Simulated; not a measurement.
# Pd2Te2, r2SCAN: a self-consistent calculation at fixed positions

Program: an electronic-structure code (development build), plane waves with its own PAW datasets. The cell matches entry 1538227 of the Crystallography Open Database, at 1.007 times its volume per atom.

## Input

Lengths are in Å, energies in eV and positions fractional. Keys for the starting density, mixing and convergence are left out.

```yaml
crystal:
  lattice:
    - [4.16166708, 0.0, 0.0]
    - [-2.08083354, 3.60410532, 0.0]
    - [0.0, 0.0, 5.68496893]
  atoms:
    - { symbol: Pd, position: [0.0, 0.0, 0.0] }
    - { symbol: Pd, position: [0.0, 0.0, 0.5] }
    - { symbol: Te, position: [0.3333, 0.6667, 0.25] }
    - { symbol: Te, position: [0.6666, 0.3333, 0.75] }
kpoints:
  mp_grid: { grid: [5, 5, 3], shift: [0.0, 0.0, 0.0] }
magnetization:
  spin_polarized: false
scf:
  occupations: { method: methfessel_paxton, width: 0.0238 }
  lower_state_search: "off"
hamiltonian:
  pseudopotentials: { kind: paw }
  xc: r2scan
basis:
  ecutwfc: 500
```

## Result

- Free energy: -27962.5464 eV per cell, -6990.6366 eV per atom (its zero depends on the PAW datasets)
- Energy extrapolated to zero smearing: -27962.5462 eV per cell
- Valence electrons: 68
- k-points at the start of the run: 18
- Spin: not polarised

Electrons near each atom are the smooth valence density's integral over a sphere (radii in Å: Pd 1.40, Te 1.40). The spheres may overlap, only waves up to 11 Å⁻¹ are summed, and the values aren't ionic charges.

| Atom | Electrons |
|---|---|
| Pd 1 | 17.37 |
| Pd 2 | 17.37 |
| Te 3 | 14.10 |
| Te 4 | 14.10 |

Long-wave Fourier components of the smooth valence density, as its integral over the cell times exp(-iG·r), in electrons:

| h k l | d, Å | Re | Im |
|---|---|---|---|
| 1 0 0 | 3.604 | 15.7 | 0.00 |
| 1 -1 0 | 3.604 | 15.7 | 0.00 |
| 0 1 0 | 3.604 | 15.7 | 0.00 |
| 1 0 1 | 3.044 | -16.4 | -0.01 |
| 1 0 -1 | 3.044 | 16.4 | 0.01 |
| 1 -1 1 | 3.044 | 16.4 | 0.01 |
| 1 -1 -1 | 3.044 | -16.4 | -0.01 |
| 0 1 1 | 3.044 | 16.4 | 0.00 |
| 0 1 -1 | 3.044 | -16.4 | 0.00 |
| 0 0 2 | 2.842 | 4.59 | 0.00 |
| 1 0 2 | 2.232 | 24.1 | 0.00 |
| 1 0 -2 | 2.232 | 24.1 | 0.00 |
| 1 -1 2 | 2.232 | 24.1 | 0.00 |
| 1 -1 -2 | 2.232 | 24.1 | 0.00 |

This state isn't known to be the ground state.
